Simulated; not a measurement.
# Mn2Cr2F10, LDA: a self-consistent calculation at fixed positions

Program: an electronic-structure code (development build), plane waves with its own PAW datasets. The cell is a slab in vacuum. It was generated, and needn't be a real material.

## Input

Lengths are in Å, energies in eV and positions fractional. Keys for the starting density, mixing and convergence are left out.

```yaml
crystal:
  lattice:
    - [5.437038, 0.0, 0.0]
    - [2.531407, -6.743625, 0.0]
    - [0.0, 0.0, 21.07222061]
  atoms:
    - { symbol: Mn, position: [0.732151, 0.915114, 0.58305614] }
    - { symbol: Mn, position: [0.64929, 0.437233, 0.59662533] }
    - { symbol: Cr, position: [0.084492, 0.080313, 0.47343074] }
    - { symbol: Cr, position: [0.077418, 0.582644, 0.47189562] }
    - { symbol: F, position: [0.037239, 0.834464, 0.48978346] }
    - { symbol: F, position: [0.148431, 0.302512, 0.45399919] }
    - { symbol: F, position: [0.869751, 0.164199, 0.54631096] }
    - { symbol: F, position: [0.84274, 0.606976, 0.53654167] }
    - { symbol: F, position: [0.298185, 0.979334, 0.40337467] }
    - { symbol: F, position: [0.346031, 0.554552, 0.40823314] }
    - { symbol: F, position: [0.776202, 0.158652, 0.42328589] }
    - { symbol: F, position: [0.349727, 0.51699, 0.53739477] }
    - { symbol: F, position: [0.40235, 0.991625, 0.51764995] }
    - { symbol: F, position: [0.81175, 0.63669, 0.40795971] }
kpoints:
  mp_grid: { grid: [4, 3, 1], shift: [0.0, 0.0, 0.0] }
magnetization:
  spin_polarized: false
scf:
  occupations: { method: fermi_dirac }
  lower_state_search: "off"
hamiltonian:
  pseudopotentials: { kind: paw }
  xc: lda
efield:
  axis: 3
  dipole_correction: true
basis:
  ecutwfc: 420
```

## Result

- Free energy: -22252.3945 eV per cell, -1589.4568 eV per atom (its zero depends on the PAW datasets)
- Energy extrapolated to zero smearing: -22251.7643 eV per cell
- Valence electrons: 128
- k-points at the start of the run: 7
- Spin: not polarised

Electrons near each atom are the smooth valence density's integral over a sphere (radii in Å: Mn 1.40, Cr 1.40, F 0.96). The spheres may overlap, only waves up to 11 Å⁻¹ are summed, and the values aren't ionic charges.

| Atom | Electrons |
|---|---|
| Mn 1 | 13.77 |
| Mn 2 | 13.97 |
| Cr 3 | 14.74 |
| Cr 4 | 14.51 |
| F 5 | 6.75 |
| F 6 | 6.70 |
| F 7 | 6.67 |
| F 8 | 6.68 |
| F 9 | 6.56 |
| F 10 | 6.53 |
| F 11 | 6.56 |
| F 12 | 6.67 |
| F 13 | 6.66 |
| F 14 | 6.53 |

Long-wave Fourier components of the smooth valence density, as its integral over the cell times exp(-iG·r), in electrons:

| h k l | d, Å | Re | Im |
|---|---|---|---|
| 0 0 1 | 21.072 | -117 | -0.39 |
| 0 0 2 | 10.536 | 86.4 | 1.19 |
| 0 0 3 | 7.024 | -47.3 | -2.36 |
| 0 1 0 | 6.744 | -1.71 | 3.37 |
| 0 1 1 | 6.423 | 1.22 | -4.45 |
| 0 1 -1 | 6.423 | 0.12 | -1.52 |
| 0 1 2 | 5.680 | 1.79 | 4.12 |
| 0 1 -2 | 5.680 | 2.12 | -0.01 |
| 0 0 4 | 5.268 | 11.1 | 3.46 |
| 1 0 0 | 5.090 | 17.8 | 7.12 |
| 1 1 0 | 4.993 | 4.59 | 1.50 |
| 1 0 1 | 4.948 | -35.8 | -12.1 |
| 1 0 -1 | 4.948 | -2.37 | 4.09 |
| 0 1 3 | 4.865 | -6.45 | -2.60 |

This state isn't known to be the ground state.
